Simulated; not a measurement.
# In4Tb2Ge2Ni, r2SCAN: a self-consistent calculation at fixed positions

Program: an electronic-structure code (development build), plane waves with its own PAW datasets. The cell is a known structure type with other elements put in, then strained and with its atoms displaced. It was generated, and needn't be a real material.

## Input

Lengths are in Å, energies in eV and positions fractional. Keys for the starting density, mixing and convergence are left out.

```yaml
crystal:
  lattice:
    - [0.022393, 4.538007, -0.005045]
    - [4.557216, 0.022393, 0.013334]
    - [2.258614, 2.292002, -10.553627]
  atoms:
    - { symbol: In, position: [0.045975, 0.529974, 0.864898] }
    - { symbol: In, position: [0.59128, 0.129506, 0.890859] }
    - { symbol: In, position: [0.962199, 0.449522, 0.123269] }
    - { symbol: In, position: [0.446931, 0.956194, 0.141571] }
    - { symbol: Tb, position: [0.123142, 0.117062, 0.630486] }
    - { symbol: Tb, position: [0.815029, 0.818269, 0.37034] }
    - { symbol: Ge, position: [0.285079, 0.336504, 0.320793] }
    - { symbol: Ge, position: [0.654604, 0.653137, 0.694554] }
    - { symbol: Ni, position: [0.059278, 0.016709, 0.007291] }
kpoints:
  mp_grid: { grid: [4, 4, 2], shift: [0.5, 0.5, 0.0] }
magnetization:
  spin_polarized: false
scf:
  occupations: { method: methfessel_paxton, width: 0.0606 }
hamiltonian:
  pseudopotentials: { kind: paw }
  xc: r2scan
basis:
  ecutwfc: 500
```

## Result

- Free energy: -56803.3996 eV per cell, -6311.4888 eV per atom (its zero depends on the PAW datasets)
- Energy extrapolated to zero smearing: -56803.4015 eV per cell
- Valence electrons: 136
- k-points at the start of the run: 16
- Spin: not polarised

Electrons near each atom are the smooth valence density's integral over a sphere (radii in Å: In 1.40, Tb 1.40, Ge 1.40, Ni 1.38). The spheres may overlap, only waves up to 11 Å⁻¹ are summed, and the values aren't ionic charges.

| Atom | Electrons |
|---|---|
| In 1 | 11.62 |
| In 2 | 11.65 |
| In 3 | 11.56 |
| In 4 | 11.60 |
| Tb 5 | 16.70 |
| Tb 6 | 16.69 |
| Ge 7 | 12.87 |
| Ge 8 | 12.88 |
| Ni 9 | 17.87 |

Long-wave Fourier components of the smooth valence density, as its integral over the cell times exp(-iG·r), in electrons:

| h k l | d, Å | Re | Im |
|---|---|---|---|
| 0 0 1 | 10.558 | 16.7 | -1.38 |
| 0 0 2 | 5.279 | -3.98 | 0.11 |
| 0 1 0 | 4.460 | 17.3 | -4.26 |
| 0 1 1 | 4.449 | 9.02 | -9.69 |
| 1 0 1 | 4.439 | 3.24 | -3.24 |
| 1 0 0 | 4.434 | 23.4 | -2.65 |
| 0 1 -1 | 3.836 | 5.83 | -5.60 |
| 1 0 2 | 3.818 | 7.53 | -6.60 |
| 0 1 2 | 3.815 | 18.7 | -13.6 |
| 1 0 -1 | 3.810 | 12.2 | -5.39 |
| 0 0 3 | 3.519 | 29.4 | -2.79 |
| 1 1 1 | 3.232 | 23.1 | 11.2 |
| 1 -1 0 | 3.200 | 25.7 | -1.77 |
| 0 1 -2 | 3.107 | 23.9 | 3.46 |

This state isn't known to be the ground state.
